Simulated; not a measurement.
# CoF3Tl, PBE +U: a self-consistent calculation at fixed positions

Program: an electronic-structure code (development build), plane waves with its own PAW datasets. The cell is a known structure type with other elements put in, at an estimated volume. It was generated, and needn't be a real material.

## Input

Lengths are in Å, energies in eV and positions fractional. Keys for the starting density, mixing and convergence are left out.

```yaml
crystal:
  lattice:
    - [4.20952437, 0.0, 0.0]
    - [0.0, 4.20952437, 0.0]
    - [0.0, 0.0, 4.20952437]
  atoms:
    - { symbol: Co, position: [0.0, 0.0, 0.0], spin: 3.0 }
    - { symbol: F, position: [0.5, 0.0, 0.0] }
    - { symbol: F, position: [0.0, 0.5, 0.0] }
    - { symbol: F, position: [0.0, 0.0, 0.5] }
    - { symbol: Tl, position: [0.5, 0.5, 0.5] }
kpoints:
  mp_grid: { grid: [4, 4, 4], shift: [0.5, 0.5, 0.5] }
magnetization:
  spin_polarized: true
scf:
  occupations: { method: gaussian, width: 0.0542 }
hamiltonian:
  pseudopotentials: { kind: paw }
  xc: pbe
  hubbard:
    projectors: all-electron-ortho-atomic
    sites: [{ species: Co, l: d, u_eff: 3.0 }]
basis:
  ecutwfc: 420
```

## Result

- Free energy: -18995.3514 eV per cell, -3799.0703 eV per atom (its zero depends on the PAW datasets)
- Energy extrapolated to zero smearing: -18995.3514 eV per cell
- Valence electrons: 51
- k-points at the start of the run: 32 (the crystal's symmetry wasn't imposed)
- Spin: collinear
- Total spin moment of the cell: about 3.0 μB

Electrons near each atom are the smooth valence density's integral over a sphere (radii in Å: Co 1.39, F 0.96, Tl 1.40). The spheres may overlap, only waves up to 11 Å⁻¹ are summed, and the values aren't ionic charges. The spin moments are the program's own, from other spheres that don't overlap.

| Atom | Electrons | Spin moment, μB |
|---|---|---|
| Co 1 | 16.15 | 2.65 |
| F 2 | 6.69 | 0.05 |
| F 3 | 6.69 | 0.05 |
| F 4 | 6.69 | 0.05 |
| Tl 5 | 11.13 | 0.00 |

Eigenvalues of the Hubbard occupation matrices (spin up; spin down):

- Co 1 3d: 1.00 1.00 1.00 1.00 1.00; 0.03 0.09 0.09 1.00 1.00

Long-wave Fourier components of the smooth valence density, as its integral over the cell times exp(-iG·r), in electrons:

| h k l | d, Å | Re | Im |
|---|---|---|---|
| 0 0 1 | 4.210 | 11.2 | 0.00 |
| 0 1 0 | 4.210 | 11.2 | 0.00 |
| 1 0 0 | 4.210 | 11.2 | 0.00 |
| 0 1 1 | 2.977 | 13.7 | 0.00 |
| 0 1 -1 | 2.977 | 13.7 | 0.00 |
| 1 0 1 | 2.977 | 13.7 | 0.00 |
| 1 0 -1 | 2.977 | 13.7 | 0.00 |
| 1 1 0 | 2.977 | 13.7 | 0.00 |
| 1 -1 0 | 2.977 | 13.7 | 0.00 |
| 1 1 1 | 2.430 | -8.68 | 0.00 |
| 1 1 -1 | 2.430 | -8.68 | 0.00 |
| 1 -1 1 | 2.430 | -8.68 | 0.00 |
| 1 -1 -1 | 2.430 | -8.65 | 0.00 |
| 0 0 2 | 2.105 | 26.9 | 0.00 |

This state isn't known to be the ground state.
